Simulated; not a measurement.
# Cd4Cl8, PBE: a self-consistent calculation at fixed positions

Program: an electronic-structure code (development build), plane waves with its own PAW datasets. The cell is strained, with displaced atoms. It was generated, and needn't be a real material.

## Input

Lengths are in Å, energies in eV and positions fractional. Keys for the starting density, mixing and convergence are left out.

```yaml
crystal:
  lattice:
    - [-5.007154, -1.457011, -2.972647]
    - [0.120032, 4.200974, -6.428555]
    - [2.461415, -5.02034, -2.962759]
  atoms:
    - { symbol: Cd, position: [0.038892, 0.972843, 0.99507] }
    - { symbol: Cd, position: [0.997074, 0.485006, 0.041367] }
    - { symbol: Cd, position: [0.014948, 0.269144, 0.506588] }
    - { symbol: Cd, position: [0.026742, 0.750228, 0.504833] }
    - { symbol: Cl, position: [0.283808, 0.155519, 0.101074] }
    - { symbol: Cl, position: [0.209189, 0.693095, 0.133303] }
    - { symbol: Cl, position: [0.236432, 0.463613, 0.648268] }
    - { symbol: Cl, position: [0.272279, 0.916073, 0.618955] }
    - { symbol: Cl, position: [0.76569, 0.096903, 0.362821] }
    - { symbol: Cl, position: [0.744178, 0.554425, 0.336916] }
    - { symbol: Cl, position: [0.758107, 0.307642, 0.874149] }
    - { symbol: Cl, position: [0.779385, 0.81345, 0.874767] }
kpoints:
  mp_grid: { grid: [3, 3, 3], shift: [0.5, 0.5, 0.0] }
magnetization:
  spin_polarized: false
scf:
  occupations: { method: fermi_dirac }
  lower_state_search: "off"
hamiltonian:
  pseudopotentials: { kind: paw }
  xc: pbe
basis:
  ecutwfc: 420
```

## Result

- Free energy: -41664.5058 eV per cell, -3472.0421 eV per atom (its zero depends on the PAW datasets)
- Energy extrapolated to zero smearing: -41664.5058 eV per cell
- Valence electrons: 136
- k-points at the start of the run: 14
- Spin: not polarised

Electrons near each atom are the smooth valence density's integral over a sphere (radii in Å: Cd 1.40, Cl 1.28). The spheres may overlap, only waves up to 11 Å⁻¹ are summed, and the values aren't ionic charges.

| Atom | Electrons |
|---|---|
| Cd 1 | 18.87 |
| Cd 2 | 18.90 |
| Cd 3 | 18.66 |
| Cd 4 | 18.79 |
| Cl 5 | 6.24 |
| Cl 6 | 6.39 |
| Cl 7 | 6.27 |
| Cl 8 | 6.29 |
| Cl 9 | 6.23 |
| Cl 10 | 6.33 |
| Cl 11 | 6.24 |
| Cl 12 | 6.29 |

Long-wave Fourier components of the smooth valence density, as its integral over the cell times exp(-iG·r), in electrons:

| h k l | d, Å | Re | Im |
|---|---|---|---|
| 0 1 0 | 7.382 | -2.21 | 2.31 |
| 0 0 1 | 6.282 | 1.75 | -3.02 |
| 1 0 0 | 5.744 | 70.9 | -8.10 |
| 1 1 0 | 5.290 | 1.52 | -2.03 |
| 0 1 -1 | 4.947 | 4.00 | -3.68 |
| 0 1 1 | 4.637 | 2.24 | 5.02 |
| 1 0 1 | 4.502 | 2.49 | -1.15 |
| 1 1 1 | 4.167 | -2.85 | 1.83 |
| 1 -1 0 | 4.030 | -8.51 | -7.72 |
| 1 0 -1 | 4.018 | -1.96 | 3.44 |
| 1 1 -1 | 3.936 | 0.35 | -4.90 |
| 0 2 0 | 3.691 | -0.99 | 9.43 |
| 1 -1 1 | 3.586 | 1.34 | -3.53 |
| 1 2 0 | 3.583 | -0.67 | 9.44 |

This state isn't known to be the ground state.
